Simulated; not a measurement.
# Rh3Pa, r2SCAN: a self-consistent calculation at fixed positions

Program: an electronic-structure code (development build), plane waves with its own PAW datasets. The cell is strained, with displaced atoms. It was generated, and needn't be a real material.

## Input

Lengths are in Å, energies in eV and positions fractional. Keys for the starting density, mixing and convergence are left out.

```yaml
crystal:
  lattice:
    - [4.037928, -0.032576, 0.024539]
    - [-0.032576, 4.006819, -0.004121]
    - [0.024539, -0.004121, 4.035945]
  atoms:
    - { symbol: Rh, position: [0.027236, 0.456531, 0.514544] }
    - { symbol: Rh, position: [0.539294, 0.040094, 0.477215] }
    - { symbol: Rh, position: [0.537511, 0.557454, 0.890689] }
    - { symbol: Pa, position: [0.010144, 7.2e-05, 0.046933] }
kpoints:
  mp_grid: { grid: [5, 5, 5], shift: [0.5, 0.5, 0.0] }
magnetization:
  spin_polarized: false
scf:
  occupations: { method: fermi_dirac }
  lower_state_search: "off"
hamiltonian:
  pseudopotentials: { kind: paw }
  xc: r2scan
basis:
  ecutwfc: 500
```

## Result

- Free energy: -32905.7067 eV per cell, -8226.4267 eV per atom (its zero depends on the PAW datasets)
- Energy extrapolated to zero smearing: -32905.6389 eV per cell
- Valence electrons: 64
- k-points at the start of the run: 63
- Spin: not polarised

Electrons near each atom are the smooth valence density's integral over a sphere (radii in Å: Rh 1.40, Pa 1.40). The spheres may overlap, only waves up to 11 Å⁻¹ are summed, and the values aren't ionic charges.

| Atom | Electrons |
|---|---|
| Rh 1 | 16.66 |
| Rh 2 | 16.65 |
| Rh 3 | 16.60 |
| Pa 4 | 10.03 |

Long-wave Fourier components of the smooth valence density, as its integral over the cell times exp(-iG·r), in electrons:

| h k l | d, Å | Re | Im |
|---|---|---|---|
| 1 0 0 | 4.037 | -5.35 | 3.60 |
| 0 0 1 | 4.036 | -8.97 | 5.47 |
| 0 1 0 | 4.006 | -4.99 | -2.16 |
| 1 0 1 | 2.872 | -5.01 | -4.38 |
| 1 -1 0 | 2.867 | -5.12 | 5.50 |
| 0 1 -1 | 2.846 | -0.94 | 17.8 |
| 0 1 1 | 2.841 | -5.84 | -1.53 |
| 1 0 -1 | 2.837 | -2.87 | 6.05 |
| 1 1 0 | 2.821 | -6.54 | -2.19 |
| 1 -1 1 | 2.348 | 23.6 | 2.09 |
| 1 -1 -1 | 2.326 | 25.4 | -7.79 |
| 1 1 1 | 2.320 | 26.5 | -2.93 |
| 1 1 -1 | 2.304 | 19.2 | -10.5 |
| 2 0 0 | 2.019 | 19.9 | -8.76 |

This state isn't known to be the ground state.
